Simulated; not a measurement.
# ReBrSr2O6, PBE: a self-consistent calculation at fixed positions

Program: an electronic-structure code (development build), plane waves with its own PAW datasets. The cell is a known structure type with other elements put in, then strained and with its atoms displaced. It was generated, and needn't be a real material.

## Input

Lengths are in Å, energies in eV and positions fractional. Keys for the starting density, mixing and convergence are left out.

```yaml
crystal:
  lattice:
    - [0.238489, 4.070411, 3.941326]
    - [4.248075, 0.041345, 4.13847]
    - [4.265805, 4.285286, 0.023614]
  atoms:
    - { symbol: Re, position: [0.017609, 0.957557, 0.026499] }
    - { symbol: Br, position: [0.492739, 0.495608, 0.465482] }
    - { symbol: Sr, position: [0.237708, 0.266465, 0.244571] }
    - { symbol: Sr, position: [0.793773, 0.726241, 0.725517] }
    - { symbol: O, position: [0.750966, 0.24712, 0.220779] }
    - { symbol: O, position: [0.23912, 0.739266, 0.285128] }
    - { symbol: O, position: [0.243054, 0.765076, 0.748436] }
    - { symbol: O, position: [0.749807, 0.285204, 0.768981] }
    - { symbol: O, position: [0.260286, 0.268181, 0.696927] }
    - { symbol: O, position: [0.759196, 0.768585, 0.230521] }
kpoints:
  mp_grid: { grid: [4, 4, 4], shift: [0.0, 0.0, 0.5] }
magnetization:
  spin_polarized: false
scf:
  occupations: { method: fermi_dirac }
  lower_state_search: "off"
hamiltonian:
  pseudopotentials: { kind: paw }
  xc: pbe
basis:
  ecutwfc: 420
```

## Result

- Free energy: -24140.6789 eV per cell, -2414.0679 eV per atom (its zero depends on the PAW datasets)
- Energy extrapolated to zero smearing: -24140.5766 eV per cell
- Valence electrons: 78
- k-points at the start of the run: 32
- Spin: not polarised

Electrons near each atom are the smooth valence density's integral over a sphere (radii in Å: Re 1.40, Br 1.40, Sr 1.40, O 0.95). The spheres may overlap, only waves up to 11 Å⁻¹ are summed, and the values aren't ionic charges.

| Atom | Electrons |
|---|---|
| Re 1 | 14.21 |
| Br 2 | 6.84 |
| Sr 3 | 7.97 |
| Sr 4 | 8.02 |
| O 5 | 5.67 |
| O 6 | 5.78 |
| O 7 | 5.63 |
| O 8 | 5.55 |
| O 9 | 5.66 |
| O 10 | 5.76 |

Long-wave Fourier components of the smooth valence density, as its integral over the cell times exp(-iG·r), in electrons:

| h k l | d, Å | Re | Im |
|---|---|---|---|
| 1 1 1 | 4.852 | 10.9 | -1.39 |
| 0 0 1 | 4.814 | 5.13 | -2.81 |
| 0 1 0 | 4.795 | 3.60 | 2.81 |
| 1 0 0 | 4.492 | 9.46 | -1.48 |
| 1 0 1 | 4.148 | 11.7 | 2.56 |
| 0 1 1 | 4.127 | 12.1 | -1.46 |
| 1 1 0 | 4.021 | 12.3 | 3.96 |
| 1 1 2 | 3.023 | 11.0 | 5.11 |
| 1 2 1 | 2.964 | 9.83 | 0.95 |
| 0 1 -1 | 2.954 | 10.6 | 3.23 |
| 1 -1 0 | 2.837 | 8.94 | -4.83 |
| 2 1 1 | 2.824 | 9.82 | 1.50 |
| 1 0 -1 | 2.803 | 9.46 | 3.29 |
| 1 2 2 | 2.558 | 4.78 | -1.19 |

This state isn't known to be the ground state.
